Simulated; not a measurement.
# Cs2S4Ag6, a composed functional: a self-consistent calculation at fixed positions

Program: an electronic-structure code (development build), plane waves with its own PAW datasets. The cell is strained, with displaced atoms. It was generated, and needn't be a real material.

## Input

Lengths are in Å, energies in eV and positions fractional. Keys for the starting density, mixing and convergence are left out.

```yaml
crystal:
  lattice:
    - [0.022021, 4.364552, 0.014166]
    - [8.166374, -2.141097, -0.060501]
    - [3.602364, -0.00921, -8.217536]
  atoms:
    - { symbol: Cs, position: [0.135806, 0.272901, 0.958585] }
    - { symbol: Cs, position: [0.864036, 0.724906, 0.040417] }
    - { symbol: S, position: [0.196676, 0.382245, 0.319634] }
    - { symbol: S, position: [0.803633, 0.611761, 0.683698] }
    - { symbol: Ag, position: [0.594441, 0.192446, 0.351383] }
    - { symbol: Ag, position: [0.417142, 0.812457, 0.644161] }
    - { symbol: Ag, position: [0.674722, 0.375729, 0.572686] }
    - { symbol: Ag, position: [0.31075, 0.61755, 0.427792] }
    - { symbol: Ag, position: [0.067629, 0.115298, 0.601989] }
    - { symbol: Ag, position: [0.950098, 0.886469, 0.397151] }
    - { symbol: S, position: [0.516101, 0.039483, 0.763911] }
    - { symbol: S, position: [0.477193, 0.959272, 0.233829] }
kpoints:
  mp_grid: { grid: [4, 3, 3], shift: [0.5, 0.0, 0.5] }
magnetization:
  spin_polarized: false
scf:
  occupations: { method: gaussian, width: 0.1436 }
  lower_state_search: "off"
hamiltonian:
  pseudopotentials: { kind: paw }
  xc: { exchange: r2scan, correlation: pbesol }
basis:
  ecutwfc: 500
```

## Result

- Free energy: -60707.6490 eV per cell, -5058.9707 eV per atom (its zero depends on the PAW datasets)
- Energy extrapolated to zero smearing: -60707.6490 eV per cell
- Valence electrons: 156
- k-points at the start of the run: 18
- Spin: not polarised

Electrons near each atom are the smooth valence density's integral over a sphere (radii in Å: Cs 1.40, S 1.32, Ag 1.40). The spheres may overlap, only waves up to 11 Å⁻¹ are summed, and the values aren't ionic charges.

| Atom | Electrons |
|---|---|
| Cs 1 | 6.70 |
| Cs 2 | 6.70 |
| S 3 | 5.35 |
| S 4 | 5.32 |
| Ag 5 | 18.05 |
| Ag 6 | 18.04 |
| Ag 7 | 18.06 |
| Ag 8 | 18.04 |
| Ag 9 | 18.09 |
| Ag 10 | 18.07 |
| S 11 | 5.39 |
| S 12 | 5.37 |

Long-wave Fourier components of the smooth valence density, as the integral over the cell of the density times exp(-iG·r), in electrons:

| h k l | d, Å | Re | Im |
|---|---|---|---|
| 0 0 1 | 8.194 | -71.2 | -0.23 |
| 0 1 0 | 7.468 | 14.2 | -1.01 |
| 0 1 1 | 7.160 | -5.47 | 0.74 |
| 0 1 -1 | 4.655 | -1.80 | 0.25 |
| 0 1 2 | 4.434 | -14.5 | -0.35 |
| 1 0 0 | 4.203 | -9.02 | -1.39 |
| 1 -1 0 | 4.176 | -4.50 | -1.41 |
| 0 0 2 | 4.097 | 14.1 | -0.19 |
| 0 2 1 | 4.083 | -1.36 | -0.58 |
| 1 -1 -1 | 3.916 | 6.72 | -0.25 |
| 1 0 1 | 3.916 | 9.42 | 0.24 |
| 0 2 0 | 3.734 | -16.5 | 0.65 |
| 1 0 -1 | 3.585 | 6.05 | 2.53 |
| 0 2 2 | 3.580 | 2.55 | 0.62 |

This state isn't known to be the ground state.
